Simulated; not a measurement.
# Ni2F4, PBE +U: a self-consistent calculation at fixed positions

Program: an electronic-structure code (development build), plane waves with its own PAW datasets. The cell is a known structure type with other elements put in, at an estimated volume. It was generated, and needn't be a real material.

## Input

Lengths are in Å, energies in eV and positions fractional. Keys for the starting density, mixing and convergence are left out.

```yaml
crystal:
  lattice:
    - [4.76983437, 0.0, 0.0]
    - [0.0, 4.76983437, 0.0]
    - [0.0, 0.0, 3.13545862]
  atoms:
    - { symbol: Ni, position: [0.0, 0.0, 0.0], spin: 2.0 }
    - { symbol: Ni, position: [0.5, 0.5, 0.5], spin: -2.0 }
    - { symbol: F, position: [0.304, 0.304, 0.0] }
    - { symbol: F, position: [0.696, 0.696, 0.0] }
    - { symbol: F, position: [0.804, 0.196, 0.5] }
    - { symbol: F, position: [0.196, 0.804, 0.5] }
kpoints:
  mp_grid: { grid: [4, 4, 6], shift: [0.5, 0.5, 0.0] }
magnetization:
  spin_polarized: true
scf:
  occupations: { method: gaussian, width: 0.0871 }
hamiltonian:
  pseudopotentials: { kind: paw }
  xc: pbe
  hubbard:
    sites: [{ species: Ni, l: d, u_eff: 3.49 }]
    projectors: all-electron-ortho-atomic
basis:
  ecutwfc: 420
```

## Result

- Free energy: -14911.1370 eV per cell, -2485.1895 eV per atom (its zero depends on the PAW datasets)
- Energy extrapolated to zero smearing: -14911.1370 eV per cell
- Valence electrons: 64
- k-points at the start of the run: 24
- Spin: collinear
- Total spin moment of the cell: about 0.0 μB

Electrons near each atom are the smooth valence density's integral over a sphere (radii in Å: Ni 1.38, F 0.96). The spheres may overlap, only waves up to 11 Å⁻¹ are summed, and the values aren't ionic charges. The spin moments are the program's own, from other spheres that don't overlap.

| Atom | Electrons | Spin moment, μB |
|---|---|---|
| Ni 1 | 17.35 | 1.72 |
| Ni 2 | 17.35 | -1.72 |
| F 3 | 6.73 | -0.03 |
| F 4 | 6.73 | -0.03 |
| F 5 | 6.73 | 0.03 |
| F 6 | 6.73 | 0.03 |

Long-wave Fourier components of the smooth valence density, as its integral over the cell times exp(-iG·r), in electrons:

| h k l | d, Å | Re | Im |
|---|---|---|---|
| 1 1 0 | 3.373 | 30.6 | 0.00 |
| 1 -1 0 | 3.373 | 30.6 | 0.00 |
| 0 1 1 | 2.620 | 18.3 | 0.00 |
| 0 1 -1 | 2.620 | 18.3 | 0.00 |
| 1 0 1 | 2.620 | 18.3 | 0.00 |
| 1 0 -1 | 2.620 | 18.3 | 0.00 |
| 0 2 0 | 2.385 | 9.16 | 0.00 |
| 2 0 0 | 2.385 | 9.16 | 0.00 |
| 1 1 1 | 2.296 | -16.2 | 0.00 |
| 1 1 -1 | 2.296 | -16.2 | 0.00 |
| 1 -1 1 | 2.296 | 16.2 | 0.00 |
| 1 -1 -1 | 2.296 | 16.2 | 0.00 |
| 1 2 0 | 2.133 | 10.1 | 0.00 |
| 1 -2 0 | 2.133 | -10.1 | 0.00 |

This state isn't known to be the ground state.
